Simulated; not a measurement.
# Mg2In2, r2SCAN: a self-consistent calculation at fixed positions

Program: an electronic-structure code (development build), plane waves with its own PAW datasets. The cell is a known structure type with other elements put in, at an estimated volume, with no exact symmetry. It was generated, and needn't be a real material.

## Input

Lengths are in Å, energies in eV and positions fractional. Keys for the starting density, mixing and convergence are left out.

```yaml
crystal:
  lattice:
    - [4.46597679, -0.00914101, 0.1319226]
    - [-0.00914101, 4.68655089, 0.07201753]
    - [0.12650728, 0.06906093, 4.32842111]
  atoms:
    - { symbol: Mg, position: [0.894194, 0.500677, 0.467051] }
    - { symbol: Mg, position: [0.585585, 0.992962, 0.523078] }
    - { symbol: In, position: [0.015109, 0.994082, 0.075045] }
    - { symbol: In, position: [0.602285, 0.423294, 0.014096] }
kpoints:
  mp_grid: { grid: [4, 4, 4], shift: [0.0, 0.5, 0.0] }
magnetization:
  spin_polarized: false
scf:
  occupations: { method: fermi_dirac }
  lower_state_search: "off"
hamiltonian:
  pseudopotentials: { kind: paw }
  xc: r2scan
basis:
  ecutwfc: 500
```

## Result

- Free energy: -15074.9935 eV per cell, -3768.7484 eV per atom (its zero depends on the PAW datasets)
- Energy extrapolated to zero smearing: -15074.9667 eV per cell
- Valence electrons: 46
- k-points at the start of the run: 32
- Spin: not polarised

Electrons near each atom are the smooth valence density's integral over a sphere (radii in Å: Mg 1.40, In 1.40). The spheres may overlap, only waves up to 11 Å⁻¹ are summed, and the values aren't ionic charges.

| Atom | Electrons |
|---|---|
| Mg 1 | 9.16 |
| Mg 2 | 8.98 |
| In 3 | 11.57 |
| In 4 | 11.67 |

Long-wave Fourier components of the smooth valence density, as the integral over the cell of the density times exp(-iG·r), in electrons:

| h k l | d, Å | Re | Im |
|---|---|---|---|
| 0 1 0 | 4.685 | 1.12 | -3.90 |
| 1 0 0 | 4.460 | 1.32 | 14.4 |
| 0 0 1 | 4.321 | 2.37 | -5.82 |
| 1 -1 0 | 3.239 | -0.24 | -8.96 |
| 0 1 1 | 3.227 | -0.24 | -4.25 |
| 1 1 0 | 3.222 | 3.93 | -2.78 |
| 1 0 1 | 3.199 | 1.79 | -9.18 |
| 0 1 -1 | 3.128 | 0.19 | -3.26 |
| 1 0 -1 | 3.016 | 0.78 | 0.88 |
| 1 1 1 | 2.666 | 21.9 | -3.97 |
| 1 -1 1 | 2.618 | 16.9 | -9.19 |
| 1 -1 -1 | 2.566 | 21.1 | -3.22 |
| 1 1 -1 | 2.507 | 23.8 | 2.67 |
| 0 2 0 | 2.342 | 21.6 | 5.69 |

This state isn't known to be the ground state.
